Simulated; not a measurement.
# Lu2Si2O7, r2SCAN: a self-consistent calculation at fixed positions

Program: an electronic-structure code (development build), plane waves with its own PAW datasets. The cell is a known structure type with other elements put in, at an estimated volume, with no exact symmetry. It was generated, and needn't be a real material.

## Input

Lengths are in Å, energies in eV and positions fractional. Keys for the starting density, mixing and convergence are left out.

```yaml
crystal:
  lattice:
    - [3.35598639, 4.34192783, 0.00373191]
    - [3.37606481, -4.35729457, -0.00859593]
    - [0.97771094, -0.00865468, -4.52785907]
  atoms:
    - { symbol: Lu, position: [0.315711, 0.715411, 0.994096] }
    - { symbol: Lu, position: [0.674474, 0.310693, 0.018198] }
    - { symbol: Si, position: [0.21946, 0.237992, 0.598023] }
    - { symbol: Si, position: [0.789088, 0.797792, 0.402848] }
    - { symbol: O, position: [0.00519, 0.008478, 0.483191] }
    - { symbol: O, position: [0.380851, 0.388567, 0.284106] }
    - { symbol: O, position: [0.614454, 0.61477, 0.721759] }
    - { symbol: O, position: [0.390632, 0.081597, 0.789359] }
    - { symbol: O, position: [0.942314, 0.642683, 0.195733] }
    - { symbol: O, position: [0.612659, 0.920261, 0.211219] }
    - { symbol: O, position: [0.104111, 0.385042, 0.754526] }
kpoints:
  mp_grid: { grid: [4, 4, 4], shift: [0.0, 0.0, 0.0] }
magnetization:
  spin_polarized: false
scf:
  occupations: { method: fermi_dirac }
  lower_state_search: "off"
hamiltonian:
  pseudopotentials: { kind: paw }
  xc: r2scan
basis:
  ecutwfc: 500
```

## Result

- Free energy: -34763.3916 eV per cell, -3160.3083 eV per atom (its zero depends on the PAW datasets)
- Energy extrapolated to zero smearing: -34763.3916 eV per cell
- Valence electrons: 100
- k-points at the start of the run: 36
- Spin: not polarised

Electrons near each atom are the smooth valence density's integral over a sphere (radii in Å: Lu 1.40, Si 1.40, O 0.95). The spheres may overlap, only waves up to 11 Å⁻¹ are summed, and the values aren't ionic charges.

| Atom | Electrons |
|---|---|
| Lu 1 | 23.32 |
| Lu 2 | 23.15 |
| Si 3 | 8.34 |
| Si 4 | 7.29 |
| O 5 | 6.03 |
| O 6 | 5.98 |
| O 7 | 5.91 |
| O 8 | 5.93 |
| O 9 | 5.92 |
| O 10 | 5.96 |
| O 11 | 6.10 |

Long-wave Fourier components of the smooth valence density, as the integral over the cell of the density times exp(-iG·r), in electrons:

| h k l | d, Å | Re | Im |
|---|---|---|---|
| 0 1 0 | 5.257 | -12.6 | 1.36 |
| 1 0 0 | 5.238 | -19.0 | -2.28 |
| 0 0 1 | 4.527 | 34.9 | -1.77 |
| 1 -1 0 | 4.350 | -16.2 | -2.44 |
| 0 1 1 | 3.763 | -9.86 | 1.81 |
| 1 0 1 | 3.748 | -12.0 | -0.25 |
| 1 1 0 | 3.290 | 21.0 | 0.38 |
| 1 0 -1 | 3.173 | -26.8 | 0.66 |
| 0 1 -1 | 3.173 | -16.7 | 3.32 |
| 1 -1 -1 | 3.141 | -33.1 | -5.31 |
| 1 -1 1 | 3.132 | -37.3 | -3.78 |
| 1 1 1 | 2.978 | 40.5 | -3.70 |
| 1 -2 0 | 2.657 | 21.6 | 5.33 |
| 2 -1 0 | 2.650 | 27.1 | 3.58 |

This state isn't known to be the ground state.
